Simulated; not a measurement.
# O6AuLa3, a composed functional: a self-consistent calculation at fixed positions

Program: an electronic-structure code (development build), plane waves with its own PAW datasets. The cell is a known structure type with other elements put in, at an estimated volume. It was generated, and needn't be a real material.

## Input

Lengths are in Å, energies in eV and positions fractional. Keys for the starting density, mixing and convergence are left out.

```yaml
crystal:
  lattice:
    - [3.795017, 0.0, 0.0]
    - [-0.107836, 5.784228, 0.0]
    - [-1.628416, -0.095216, 7.115667]
  atoms:
    - { symbol: O, position: [0.13, 0.797, 0.793] }
    - { symbol: O, position: [0.87, 0.203, 0.207] }
    - { symbol: Au, position: [0.0, 0.0, 0.0] }
    - { symbol: La, position: [0.0, 0.0, 0.5] }
    - { symbol: O, position: [0.162, 0.303, 0.885] }
    - { symbol: O, position: [0.838, 0.697, 0.115] }
    - { symbol: La, position: [0.39013, 0.47242, 0.23472] }
    - { symbol: La, position: [0.60987, 0.52758, 0.76528] }
    - { symbol: O, position: [0.484, 0.741, 0.4778] }
    - { symbol: O, position: [0.516, 0.259, 0.5222] }
kpoints:
  mp_grid: { grid: [5, 3, 3], shift: [0.0, 0.5, 0.5] }
magnetization:
  spin_polarized: false
scf:
  occupations: { method: fermi_dirac, width: 0.0272 }
  lower_state_search: "off"
hamiltonian:
  pseudopotentials: { kind: paw }
  xc: { exchange: { pbe: 0.65, slater: 0.35 }, correlation: pbesol }
total_charge: 1
basis:
  ecutwfc: 420
```

## Result

- Free energy: -34957.0103 eV per cell, -3495.7010 eV per atom (its zero depends on the PAW datasets)
- Energy extrapolated to zero smearing: -34956.9985 eV per cell
- Valence electrons: 87
- k-points at the start of the run: 23
- Spin: not polarised

Electrons near each atom are the smooth valence density's integral over a sphere (radii in Å: O 0.95, Au 1.40, La 1.40). The spheres may overlap, only waves up to 11 Å⁻¹ are summed, and the values aren't ionic charges.

| Atom | Electrons |
|---|---|
| O 1 | 5.60 |
| O 2 | 5.60 |
| Au 3 | 17.86 |
| La 4 | 8.24 |
| O 5 | 5.55 |
| O 6 | 5.55 |
| La 7 | 8.26 |
| La 8 | 8.26 |
| O 9 | 5.64 |
| O 10 | 5.64 |

Long-wave Fourier components of the smooth valence density, as its integral over the cell times exp(-iG·r), in electrons:

| h k l | d, Å | Re | Im |
|---|---|---|---|
| 0 0 1 | 7.116 | 10.2 | 0.00 |
| 0 1 0 | 5.784 | 7.53 | 0.00 |
| 0 1 -1 | 4.518 | 9.71 | 0.00 |
| 0 1 1 | 4.459 | 1.78 | 0.00 |
| 1 0 0 | 3.699 | 12.3 | 0.00 |
| 1 0 -1 | 3.630 | 17.2 | 0.00 |
| 0 0 2 | 3.558 | 10.5 | 0.00 |
| 1 -1 0 | 3.146 | 24.8 | 0.00 |
| 1 -1 -1 | 3.094 | 3.18 | 0.00 |
| 1 1 0 | 3.086 | 22.3 | 0.00 |
| 1 1 -1 | 3.056 | -0.47 | 0.00 |
| 0 1 -2 | 3.049 | 19.6 | 0.00 |
| 1 0 1 | 3.018 | 26.9 | 0.00 |
| 0 1 2 | 3.012 | 21.7 | 0.00 |

This state isn't known to be the ground state.
